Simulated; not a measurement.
# Pt4Tl4Zn2, PBE: a self-consistent calculation at fixed positions

Program: an electronic-structure code (development build), plane waves with its own PAW datasets. The cell is a known structure type with other elements put in, then strained and with its atoms displaced. It was generated, and needn't be a real material.

## Input

Lengths are in Å, energies in eV and positions fractional. Keys for the starting density, mixing and convergence are left out.

```yaml
crystal:
  lattice:
    - [-0.04718, -0.015063, 6.292414]
    - [6.279976, -3.123433, 3.106272]
    - [6.347094, 3.162665, -3.201611]
  atoms:
    - { symbol: Pt, position: [0.248153, 0.101294, 0.610193] }
    - { symbol: Pt, position: [0.691307, 0.929339, 0.358276] }
    - { symbol: Pt, position: [0.16837, 0.695616, 0.035949] }
    - { symbol: Pt, position: [0.728213, 0.374427, 0.891835] }
    - { symbol: Tl, position: [0.301083, 0.785622, 0.416523] }
    - { symbol: Tl, position: [0.70906, 0.161019, 0.604342] }
    - { symbol: Tl, position: [0.248647, 0.40236, 0.834585] }
    - { symbol: Tl, position: [0.82267, 0.55882, 0.186966] }
    - { symbol: Zn, position: [0.208828, 0.546754, 0.460653] }
    - { symbol: Zn, position: [0.780412, 0.480975, 0.481124] }
kpoints:
  mp_grid: { grid: [4, 3, 3], shift: [0.5, 0.5, 0.0] }
magnetization:
  spin_polarized: false
scf:
  occupations: { method: fermi_dirac }
  lower_state_search: "off"
hamiltonian:
  pseudopotentials: { kind: paw }
  xc: pbe
basis:
  ecutwfc: 420
```

## Result

- Free energy: -102498.8942 eV per cell, -10249.8894 eV per atom (its zero depends on the PAW datasets)
- Energy extrapolated to zero smearing: -102498.8207 eV per cell
- Valence electrons: 148
- k-points at the start of the run: 18
- Spin: not polarised

Electrons near each atom are the smooth valence density's integral over a sphere (radii in Å: Pt 1.40, Tl 1.40, Zn 1.40). The spheres may overlap, only waves up to 11 Å⁻¹ are summed, and the values aren't ionic charges.

| Atom | Electrons |
|---|---|
| Pt 1 | 16.74 |
| Pt 2 | 16.64 |
| Pt 3 | 16.68 |
| Pt 4 | 16.75 |
| Tl 5 | 11.53 |
| Tl 6 | 11.29 |
| Tl 7 | 11.28 |
| Tl 8 | 11.41 |
| Zn 9 | 11.94 |
| Zn 10 | 11.52 |

Long-wave Fourier components of the smooth valence density, as its integral over the cell times exp(-iG·r), in electrons:

| h k l | d, Å | Re | Im |
|---|---|---|---|
| 0 1 1 | 6.313 | 15.3 | 2.48 |
| 1 0 -1 | 5.665 | -2.44 | 3.76 |
| 0 0 1 | 5.630 | -23.4 | 0.77 |
| 0 1 0 | 5.602 | -20.8 | 1.95 |
| 1 1 0 | 5.598 | 4.20 | 4.14 |
| 1 1 -1 | 4.452 | 8.79 | -2.37 |
| 1 0 0 | 4.431 | 3.39 | 0.09 |
| 1 0 -2 | 3.664 | 17.8 | -4.01 |
| 1 -1 -1 | 3.637 | -10.3 | -19.1 |
| 1 1 1 | 3.616 | 17.2 | 14.5 |
| 1 2 0 | 3.613 | -22.7 | 7.96 |
| 1 -1 -2 | 3.523 | -1.44 | -0.15 |
| 0 1 2 | 3.505 | -18.9 | -4.99 |
| 0 2 1 | 3.485 | -21.1 | 6.05 |

This state isn't known to be the ground state.
